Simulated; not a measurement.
# Cs2MoBr6Na, PBE: a self-consistent calculation at fixed positions

Program: an electronic-structure code (development build), plane waves with its own PAW datasets. The cell is a known structure type with other elements put in, at an estimated volume. It was generated, and needn't be a real material.

## Input

Lengths are in Å, energies in eV and positions fractional. Keys for the starting density, mixing and convergence are left out.

```yaml
crystal:
  lattice:
    - [0.0, 5.427305, 5.427305]
    - [5.427305, 0.0, 5.427305]
    - [5.427305, 5.427305, 0.0]
  atoms:
    - { symbol: Cs, position: [0.75, 0.75, 0.75] }
    - { symbol: Cs, position: [0.25, 0.25, 0.25] }
    - { symbol: Mo, position: [0.5, 0.5, 0.5] }
    - { symbol: Br, position: [0.26496, 0.73504, 0.73504] }
    - { symbol: Br, position: [0.73504, 0.26496, 0.73504] }
    - { symbol: Br, position: [0.73504, 0.26496, 0.26496] }
    - { symbol: Br, position: [0.26496, 0.73504, 0.26496] }
    - { symbol: Br, position: [0.73504, 0.73504, 0.26496] }
    - { symbol: Br, position: [0.26496, 0.26496, 0.73504] }
    - { symbol: Na, position: [0.0, 0.0, 0.0] }
kpoints:
  mp_grid: { grid: [3, 3, 3], shift: [0.0, 0.0, 0.0] }
magnetization:
  spin_polarized: false
scf:
  occupations: { method: fermi_dirac }
  lower_state_search: "off"
hamiltonian:
  pseudopotentials: { kind: paw }
  xc: pbe
basis:
  ecutwfc: 420
```

## Result

- Free energy: -34494.8046 eV per cell, -3449.4805 eV per atom (its zero depends on the PAW datasets)
- Energy extrapolated to zero smearing: -34494.6329 eV per cell
- Valence electrons: 83
- k-points at the start of the run: 4
- Spin: not polarised

Electrons near each atom are the smooth valence density's integral over a sphere (radii in Å: Cs 1.40, Mo 1.40, Br 1.40, Na 1.40). The spheres may overlap, only waves up to 11 Å⁻¹ are summed, and the values aren't ionic charges.

| Atom | Electrons |
|---|---|
| Cs 1 | 6.68 |
| Cs 2 | 6.68 |
| Mo 3 | 12.54 |
| Br 4 | 6.14 |
| Br 5 | 6.14 |
| Br 6 | 6.14 |
| Br 7 | 6.14 |
| Br 8 | 6.14 |
| Br 9 | 6.14 |
| Na 10 | 8.26 |

Long-wave Fourier components of the smooth valence density, as its integral over the cell times exp(-iG·r), in electrons:

| h k l | d, Å | Re | Im |
|---|---|---|---|
| 0 1 0 | 6.267 | -7.07 | 0.00 |
| 1 0 0 | 6.267 | -7.07 | 0.00 |
| 1 1 1 | 6.267 | -7.07 | 0.00 |
| 0 0 1 | 6.267 | -7.07 | 0.00 |
| 0 1 1 | 5.427 | 17.8 | 0.00 |
| 1 0 1 | 5.427 | 17.8 | 0.00 |
| 1 1 0 | 5.427 | 17.8 | 0.00 |
| 1 2 1 | 3.838 | 17.5 | 0.00 |
| 1 -1 0 | 3.838 | 17.5 | 0.00 |
| 2 1 1 | 3.838 | 17.5 | 0.00 |
| 1 1 2 | 3.838 | 17.5 | 0.00 |
| 0 1 -1 | 3.838 | 17.5 | 0.00 |
| 1 0 -1 | 3.838 | 17.5 | 0.00 |
| 0 2 1 | 3.273 | -0.87 | 0.00 |

This state isn't known to be the ground state.
